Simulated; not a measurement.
# Li2La2Ti2O8, a composed functional: a self-consistent calculation at fixed positions

Program: an electronic-structure code (development build), plane waves with its own PAW datasets. The cell matches entry 1544429 of the Crystallography Open Database, at 1.040 times its volume per atom.

## Input

Lengths are in Å, energies in eV and positions fractional. Keys for the starting density, mixing and convergence are left out.

```yaml
crystal:
  lattice:
    - [3.821764, 0.0, 0.0]
    - [0.0, 3.821764, 0.0]
    - [0.0, 0.0, 12.242959]
  atoms:
    - { symbol: Li, position: [0.0, 0.0, 0.0] }
    - { symbol: Li, position: [0.5, 0.5, 0.0] }
    - { symbol: La, position: [0.0, 0.5, 0.3802] }
    - { symbol: La, position: [0.5, 0.0, 0.6198] }
    - { symbol: Ti, position: [0.0, 0.5, 0.795] }
    - { symbol: Ti, position: [0.5, 0.0, 0.205] }
    - { symbol: O, position: [0.0, 0.0, 0.757] }
    - { symbol: O, position: [0.5, 0.5, 0.757] }
    - { symbol: O, position: [0.5, 0.5, 0.243] }
    - { symbol: O, position: [0.0, 0.0, 0.243] }
    - { symbol: O, position: [0.0, 0.5, 0.582] }
    - { symbol: O, position: [0.5, 0.0, 0.418] }
    - { symbol: O, position: [0.0, 0.5, 0.941] }
    - { symbol: O, position: [0.5, 0.0, 0.059] }
kpoints:
  mp_grid: { grid: [5, 5, 2], shift: [0.0, 0.0, 0.0] }
magnetization:
  spin_polarized: false
scf:
  occupations: { method: fermi_dirac }
  lower_state_search: "off"
hamiltonian:
  pseudopotentials: { kind: paw }
  xc:
    exchange: { pbe: { weight: 1.0, kappa: 1.166, mu: 0.1754 } }
    correlation: pbesol
basis:
  ecutwfc: 420
```

## Result

- Free energy: -22384.1038 eV per cell, -1598.8646 eV per atom (its zero depends on the PAW datasets)
- Energy extrapolated to zero smearing: -22384.1038 eV per cell
- Valence electrons: 100
- k-points at the start of the run: 12
- Spin: not polarised

Electrons near each atom are the smooth valence density's integral over a sphere (radii in Å: Li 1.40, La 1.40, Ti 1.40, O 0.95). The spheres may overlap, only waves up to 11 Å⁻¹ are summed, and the values aren't ionic charges.

| Atom | Electrons |
|---|---|
| Li 1 | 3.25 |
| Li 2 | 3.25 |
| La 3 | 8.19 |
| La 4 | 8.19 |
| Ti 5 | 12.02 |
| Ti 6 | 12.02 |
| O 7 | 5.74 |
| O 8 | 5.74 |
| O 9 | 5.74 |
| O 10 | 5.74 |
| O 11 | 5.60 |
| O 12 | 5.60 |
| O 13 | 5.73 |
| O 14 | 5.73 |

Long-wave Fourier components of the smooth valence density, as its integral over the cell times exp(-iG·r), in electrons:

| h k l | d, Å | Re | Im |
|---|---|---|---|
| 0 0 1 | 12.243 | -1.00 | 0.00 |
| 0 0 2 | 6.122 | -19.5 | 0.00 |
| 0 0 3 | 4.081 | 0.64 | 0.00 |
| 0 1 1 | 3.648 | 0.00 | -17.0 |
| 0 1 -1 | 3.648 | 0.00 | 17.0 |
| 1 0 1 | 3.648 | 0.00 | 17.0 |
| 1 0 -1 | 3.648 | 0.00 | -17.0 |
| 0 1 2 | 3.242 | 0.00 | -15.5 |
| 0 1 -2 | 3.242 | 0.00 | 15.5 |
| 1 0 2 | 3.242 | 0.00 | 15.5 |
| 1 0 -2 | 3.242 | 0.00 | -15.5 |
| 0 0 4 | 3.061 | 16.3 | 0.00 |
| 0 1 3 | 2.789 | 0.00 | -2.03 |
| 0 1 -3 | 2.789 | 0.00 | 2.03 |

This state isn't known to be the ground state.
